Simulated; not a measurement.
# Mn2Sb2, PBE +U: a self-consistent calculation at fixed positions

Program: an electronic-structure code (development build), plane waves with its own PAW datasets. The cell is a known structure type with other elements put in, at an estimated volume. It was generated, and needn't be a real material.

## Input

Lengths are in Å, energies in eV and positions fractional. Keys for the starting density, mixing and convergence are left out.

```yaml
crystal:
  lattice:
    - [5.61968848, 2.80984424, 2.80984424]
    - [2.80984424, 5.61968848, 2.80984424]
    - [2.80984424, 2.80984424, 5.61968848]
  atoms:
    - { symbol: Mn, position: [0.0, 0.0, 0.0], spin: 4.0 }
    - { symbol: Mn, position: [0.5, 0.5, 0.5], spin: -4.0 }
    - { symbol: Sb, position: [0.25, 0.25, 0.25] }
    - { symbol: Sb, position: [0.75, 0.75, 0.75] }
kpoints:
  mp_grid: { grid: [5, 5, 5], shift: [0.0, 0.0, 0.0] }
magnetization:
  spin_polarized: true
scf:
  occupations: { method: gaussian, width: 0.0217 }
hamiltonian:
  pseudopotentials: { kind: paw }
  xc: pbe
  hubbard:
    projectors: all-electron-ortho-atomic
    sites: [{ species: Mn, l: d, u_eff: 4.64 }]
basis:
  ecutwfc: 420
```

## Result

- Free energy: -20763.0277 eV per cell, -5190.7569 eV per atom (its zero depends on the PAW datasets)
- Energy extrapolated to zero smearing: -20763.0271 eV per cell
- Valence electrons: 60
- k-points at the start of the run: 19
- Spin: collinear
- Total spin moment of the cell: about -8.1 μB

Electrons near each atom are the smooth valence density's integral over a sphere (radii in Å: Mn 1.40, Sb 1.40). The spheres may overlap, only waves up to 11 Å⁻¹ are summed, and the values aren't ionic charges. The spin moments are the program's own, from other spheres that don't overlap.

| Atom | Electrons | Spin moment, μB |
|---|---|---|
| Mn 1 | 14.01 | -4.32 |
| Mn 2 | 14.01 | -4.32 |
| Sb 3 | 13.24 | 0.26 |
| Sb 4 | 13.24 | 0.26 |

Long-wave Fourier components of the smooth valence density, as its integral over the cell times exp(-iG·r), in electrons:

| h k l | d, Å | Re | Im |
|---|---|---|---|
| 0 1 1 | 3.244 | 2.58 | 0.00 |
| 1 0 1 | 3.244 | 2.58 | 0.00 |
| 2 2 2 | 3.244 | 2.56 | 0.00 |
| 1 1 0 | 3.244 | 2.58 | 0.00 |
| 1 1 2 | 2.810 | 36.5 | 0.00 |
| 1 2 1 | 2.810 | 36.5 | 0.00 |
| 2 1 1 | 2.810 | 36.5 | 0.00 |
| 1 -1 0 | 1.987 | 26.5 | 0.00 |
| 2 3 3 | 1.987 | 26.5 | 0.00 |
| 0 1 -1 | 1.987 | 26.5 | 0.00 |
| 1 0 -1 | 1.987 | 26.5 | 0.00 |
| 3 3 2 | 1.987 | 26.5 | 0.00 |
| 3 2 3 | 1.987 | 26.5 | 0.00 |
| 1 2 3 | 1.694 | 3.17 | 0.00 |

This state isn't known to be the ground state.
